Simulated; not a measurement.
# CH4, PBE: a self-consistent calculation at fixed positions

Program: an electronic-structure code (development build), plane waves with its own PAW datasets. The system is an isolated atom, molecule or cluster in a periodic box.

## Input

Lengths are in Å, energies in eV and positions fractional. Keys for the starting density, mixing and convergence are left out.

```yaml
crystal:
  lattice:
    - [8.463174, 0.0, 0.0]
    - [0.0, 8.833411, 0.0]
    - [0.0, 0.0, 8.73045]
  atoms:
    - { symbol: C, position: [0.500787993, 0.504818962, 0.492207104] }
    - { symbol: H, position: [0.414802179, 0.397416459, 0.477261582] }
    - { symbol: H, position: [0.541338529, 0.479141666, 0.59789665] }
    - { symbol: H, position: [0.424816657, 0.602583541, 0.470333161] }
    - { symbol: H, position: [0.585197821, 0.501016652, 0.40210335] }
kpoints:
  mp_grid: { grid: [1, 1, 1], shift: [0.0, 0.0, 0.0] }
magnetization:
  spin_polarized: false
scf:
  occupations: { method: cold, width: 0.1744 }
  lower_state_search: "off"
hamiltonian:
  pseudopotentials: { kind: paw }
  xc: pbe
basis:
  ecutwfc: 420
```

## Result

- Free energy: -315.2518 eV per cell, -63.0504 eV per atom (its zero depends on the PAW datasets)
- Energy extrapolated to zero smearing: -315.2518 eV per cell
- Valence electrons: 8
- k-points at the start of the run: 1
- Spin: not polarised

Electrons near each atom are the smooth valence density's integral over a sphere (radii in Å: C 1.06, H 0.66). The spheres may overlap, only waves up to 11 Å⁻¹ are summed, and the values aren't ionic charges.

| Atom | Electrons |
|---|---|
| C 1 | 4.60 |
| H 2 | 0.75 |
| H 3 | 0.97 |
| H 4 | 0.86 |
| H 5 | 0.90 |

Long-wave Fourier components of the smooth valence density, as its integral over the cell times exp(-iG·r), in electrons:

| h k l | d, Å | Re | Im |
|---|---|---|---|
| 0 1 0 | 8.833 | -7.18 | 0.00 |
| 0 0 1 | 8.730 | -7.19 | -0.49 |
| 1 0 0 | 8.463 | -7.13 | -0.17 |
| 0 1 1 | 6.209 | 6.51 | 0.40 |
| 0 1 -1 | 6.209 | 6.38 | -0.43 |
| 1 1 0 | 6.111 | 6.41 | -0.01 |
| 1 -1 0 | 6.111 | 6.44 | 0.03 |
| 1 0 1 | 6.077 | 6.42 | 0.64 |
| 1 0 -1 | 6.077 | 6.43 | -0.13 |
| 1 1 1 | 5.006 | -5.84 | -0.37 |
| 1 1 -1 | 5.006 | -5.69 | 0.24 |
| 1 -1 1 | 5.006 | -5.75 | -0.46 |
| 1 -1 -1 | 5.006 | -5.85 | 0.20 |
| 0 2 0 | 4.417 | 5.24 | 0.00 |

This state isn't known to be the ground state.
